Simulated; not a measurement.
# Hg2Cl2, PBE: a self-consistent calculation at fixed positions

Program: an electronic-structure code (development build), plane waves with its own PAW datasets. The cell is strained, with displaced atoms. It was generated, and needn't be a real material.

## Input

Lengths are in Å, energies in eV and positions fractional. Keys for the starting density, mixing and convergence are left out.

```yaml
crystal:
  lattice:
    - [0.089229, 4.446041, -0.005294]
    - [4.510159, 0.089229, 0.084933]
    - [2.196001, 2.274098, -5.422416]
  atoms:
    - { symbol: Hg, position: [0.075132, 0.14128, 0.779116] }
    - { symbol: Hg, position: [0.862333, 0.92833, 0.235599] }
    - { symbol: Cl, position: [0.324152, 0.343517, 0.341024] }
    - { symbol: Cl, position: [0.637683, 0.645979, 0.728889] }
kpoints:
  mp_grid: { grid: [5, 4, 4], shift: [0.5, 0.0, 0.5] }
magnetization:
  spin_polarized: false
scf:
  occupations: { method: methfessel_paxton, width: 0.0139 }
  lower_state_search: "off"
hamiltonian:
  pseudopotentials: { kind: paw }
  xc: pbe
basis:
  ecutwfc: 420
```

## Result

- Free energy: -29787.8600 eV per cell, -7446.9650 eV per atom (its zero depends on the PAW datasets)
- Energy extrapolated to zero smearing: -29787.8600 eV per cell
- Valence electrons: 54
- k-points at the start of the run: 40
- Spin: not polarised

Electrons near each atom are the smooth valence density's integral over a sphere (radii in Å: Hg 1.40, Cl 1.28). The spheres may overlap, only waves up to 11 Å⁻¹ are summed, and the values aren't ionic charges.

| Atom | Electrons |
|---|---|
| Hg 1 | 18.58 |
| Hg 2 | 18.51 |
| Cl 3 | 6.20 |
| Cl 4 | 6.14 |

Long-wave Fourier components of the smooth valence density, as the integral over the cell of the density times exp(-iG·r), in electrons:

| h k l | d, Å | Re | Im |
|---|---|---|---|
| 0 0 1 | 5.459 | 0.89 | 0.67 |
| 0 1 0 | 4.221 | 17.9 | -5.42 |
| 1 0 1 | 4.121 | 16.1 | 3.84 |
| 1 0 0 | 4.111 | 18.2 | 4.05 |
| 0 1 1 | 4.110 | 15.9 | -4.78 |
| 1 1 1 | 3.229 | 33.9 | -2.31 |
| 1 -1 0 | 3.102 | 30.8 | 11.0 |
| 0 1 -1 | 2.885 | -5.70 | 3.72 |
| 1 0 2 | 2.820 | -7.86 | -3.40 |
| 1 0 -1 | 2.811 | -5.63 | -0.76 |
| 1 1 0 | 2.809 | 3.30 | -0.47 |
| 0 1 2 | 2.780 | -7.37 | 1.74 |
| 1 1 2 | 2.749 | -0.93 | 0.45 |
| 1 -1 1 | 2.731 | 1.12 | 1.43 |

This state isn't known to be the ground state.
